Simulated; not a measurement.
# C8Ca4, a composed functional: a self-consistent calculation at fixed positions

Program: an electronic-structure code (development build), plane waves with its own PAW datasets. The cell is strained, with displaced atoms. It was generated, and needn't be a real material.

## Input

Lengths are in Å, energies in eV and positions fractional. Keys for the starting density, mixing and convergence are left out.

```yaml
crystal:
  lattice:
    - [4.07329446, 5.69983303, -0.04688045]
    - [4.21149004, -5.81256721, -0.1164343]
    - [0.24218905, 0.20140194, -3.85130925]
  atoms:
    - { symbol: C, position: [0.31049024, 0.05956241, 0.80763738] }
    - { symbol: C, position: [0.68874802, 0.9401138, 0.1926393] }
    - { symbol: Ca, position: [0.51754094, 0.23199255, 0.28027249] }
    - { symbol: Ca, position: [0.48453489, 0.76710272, 0.71565262] }
    - { symbol: Ca, position: [0.98234433, 0.76868978, 0.22797496] }
    - { symbol: Ca, position: [0.01400453, 0.2286356, 0.77853689] }
    - { symbol: C, position: [0.19401724, 0.94249157, 0.67927069] }
    - { symbol: C, position: [0.80804814, 0.0570885, 0.32062026] }
    - { symbol: C, position: [0.74883344, 0.42876834, 0.68385446] }
    - { symbol: C, position: [0.24868462, 0.56856855, 0.32266065] }
    - { symbol: C, position: [0.74948913, 0.57275488, 0.80722516] }
    - { symbol: C, position: [0.25158431, 0.43423196, 0.19158988] }
kpoints:
  mp_grid: { grid: [3, 3, 5], shift: [0.0, 0.0, 0.0] }
magnetization:
  spin_polarized: false
scf:
  occupations: { method: fermi_dirac, width: 0.0143 }
  lower_state_search: "off"
hamiltonian:
  pseudopotentials: { kind: paw }
  xc: { exchange: { pbe: 0.44, rpw86: 0.56 }, correlation: lyp }
basis:
  ecutwfc: 420
```

## Result

- Free energy: -9336.9566 eV per cell, -778.0797 eV per atom (its zero depends on the PAW datasets)
- Energy extrapolated to zero smearing: -9336.9566 eV per cell
- Valence electrons: 72
- k-points at the start of the run: 23
- Spin: not polarised

Electrons near each atom are the smooth valence density's integral over a sphere (radii in Å: C 1.06, Ca 1.40). The spheres may overlap, only waves up to 11 Å⁻¹ are summed, and the values aren't ionic charges.

| Atom | Electrons |
|---|---|
| C 1 | 4.67 |
| C 2 | 4.65 |
| Ca 3 | 8.49 |
| Ca 4 | 8.50 |
| Ca 5 | 8.48 |
| Ca 6 | 8.48 |
| C 7 | 4.67 |
| C 8 | 4.65 |
| C 9 | 4.57 |
| C 10 | 4.69 |
| C 11 | 4.57 |
| C 12 | 4.68 |

Long-wave Fourier components of the smooth valence density, as its integral over the cell times exp(-iG·r), in electrons:

| h k l | d, Å | Re | Im |
|---|---|---|---|
| 0 1 0 | 6.802 | 4.39 | 0.13 |
| 1 0 0 | 6.614 | -0.21 | 0.25 |
| 1 -1 0 | 5.748 | 0.13 | 0.11 |
| 1 1 0 | 4.128 | 0.15 | 0.11 |
| 0 0 1 | 3.847 | -1.46 | -0.02 |
| 1 -2 0 | 3.516 | 0.17 | -0.30 |
| 1 0 1 | 3.470 | 4.35 | 0.04 |
| 2 -1 0 | 3.437 | 7.59 | 0.16 |
| 0 1 1 | 3.408 | 0.05 | -0.33 |
| 0 2 0 | 3.401 | -9.35 | -0.35 |
| 2 0 0 | 3.307 | 5.07 | 0.10 |
| 0 1 -1 | 3.292 | -0.26 | -0.49 |
| 1 -1 1 | 3.270 | -1.36 | 0.13 |
| 1 0 -1 | 3.198 | 0.86 | 0.12 |

This state isn't known to be the ground state.
